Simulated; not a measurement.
# SH2, PBE: a self-consistent calculation at fixed positions

Program: an electronic-structure code (development build), plane waves with its own PAW datasets. The system is an isolated atom, molecule or cluster in a periodic box.

## Input

Lengths are in Å, energies in eV and positions fractional. Keys for the starting density, mixing and convergence are left out.

```yaml
crystal:
  lattice:
    - [8.470198, 0.0, 0.0]
    - [0.0, 9.082006, 0.0]
    - [0.0, 0.0, 7.722562]
  atoms:
    - { symbol: S, position: [0.570977933, 0.472919505, 0.529443503] }
    - { symbol: H, position: [0.515756555, 0.599878955, 0.517059392] }
    - { symbol: H, position: [0.429022067, 0.400121045, 0.470556497] }
kpoints:
  mp_grid: { grid: [1, 1, 1], shift: [0.0, 0.0, 0.0] }
magnetization:
  spin_polarized: false
scf:
  occupations: { method: fixed }
  lower_state_search: "off"
hamiltonian:
  pseudopotentials: { kind: paw }
  xc: pbe
basis:
  ecutwfc: 420
```

## Result

- Free energy: -933.8230 eV per cell, -311.2743 eV per atom (its zero depends on the PAW datasets)
- Valence electrons: 8
- k-points at the start of the run: 1
- Spin: not polarised

Electrons near each atom are the smooth valence density's integral over a sphere (radii in Å: S 1.32, H 0.66). The spheres may overlap, only waves up to 11 Å⁻¹ are summed, and the values aren't ionic charges.

| Atom | Electrons |
|---|---|
| S 1 | 5.63 |
| H 2 | 0.86 |
| H 3 | 0.66 |

Long-wave Fourier components of the smooth valence density, as its integral over the cell times exp(-iG·r), in electrons:

| h k l | d, Å | Re | Im |
|---|---|---|---|
| 0 1 0 | 9.082 | -7.00 | -0.97 |
| 1 0 0 | 8.470 | -6.64 | 2.12 |
| 0 0 1 | 7.723 | -6.91 | 0.92 |
| 1 1 0 | 6.194 | 5.94 | -1.21 |
| 1 -1 0 | 6.194 | 5.65 | -2.67 |
| 0 1 1 | 5.883 | 6.09 | -0.03 |
| 0 1 -1 | 5.883 | 6.00 | 1.64 |
| 1 0 1 | 5.707 | 5.37 | -2.56 |
| 1 0 -1 | 5.707 | 6.14 | -1.02 |
| 1 1 1 | 4.832 | -4.81 | 1.82 |
| 1 1 -1 | 4.832 | -5.45 | 0.25 |
| 1 -1 1 | 4.832 | -4.55 | 2.86 |
| 1 -1 -1 | 4.832 | -5.28 | 1.63 |
| 0 2 0 | 4.541 | 4.61 | 1.44 |

This state isn't known to be the ground state.
